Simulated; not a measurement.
# BrLi, PBE: a self-consistent calculation at fixed positions

Program: an electronic-structure code (development build), plane waves with its own PAW datasets. The cell is a crystal's, with a point defect. It was generated, and needn't be a real material.

## Input

Lengths are in Å, energies in eV and positions fractional. Keys for the starting density, mixing and convergence are left out.

```yaml
crystal:
  lattice:
    - [-0.031312, 2.767723, 2.637049]
    - [2.780262, -0.121072, 2.726809]
    - [2.628314, 2.705534, 0.030876]
  atoms:
    - { symbol: Br, position: [0.940911, 0.04008, 0.949882] }
    - { symbol: Li, position: [0.484349, 0.39578, 0.578873] }
kpoints:
  mp_grid: { grid: [6, 6, 6], shift: [0.5, 0.0, 0.5] }
magnetization:
  spin_polarized: false
scf:
  occupations: { method: fermi_dirac }
hamiltonian:
  pseudopotentials: { kind: paw }
  xc: pbe
basis:
  ecutwfc: 420
```

## Result

- Free energy: -2990.8188 eV per cell, -1495.4094 eV per atom (its zero depends on the PAW datasets)
- Energy extrapolated to zero smearing: -2990.8188 eV per cell
- Valence electrons: 10
- k-points at the start of the run: 108
- Spin: not polarised

Electrons near each atom are the smooth valence density's integral over a sphere (radii in Å: Br 1.40, Li 1.40). The spheres may overlap, only waves up to 11 Å⁻¹ are summed, and the values aren't ionic charges.

| Atom | Electrons |
|---|---|
| Br 1 | 6.17 |
| Li 2 | 2.79 |

Long-wave Fourier components of the smooth valence density, as its integral over the cell times exp(-iG·r), in electrons:

| h k l | d, Å | Re | Im |
|---|---|---|---|
| 0 1 0 | 3.287 | 1.79 | -2.07 |
| 1 0 0 | 3.143 | 1.09 | 0.98 |
| 1 1 1 | 3.103 | 1.01 | 0.83 |
| 0 0 1 | 3.053 | 1.23 | 1.85 |
| 1 0 1 | 2.792 | 3.53 | 0.88 |
| 0 1 1 | 2.713 | 4.04 | 0.43 |
| 1 1 0 | 2.664 | 3.45 | 1.45 |
| 1 -1 0 | 2.013 | 1.89 | -0.35 |
| 0 1 -1 | 1.946 | 1.11 | 1.01 |
| 1 2 1 | 1.944 | 1.51 | 1.28 |
| 2 1 1 | 1.909 | 1.73 | 0.89 |
| 1 1 2 | 1.885 | 1.77 | 0.00 |
| 1 0 -1 | 1.861 | 1.64 | 0.83 |
| 1 -1 1 | 1.720 | -0.57 | 1.34 |

This state isn't known to be the ground state.
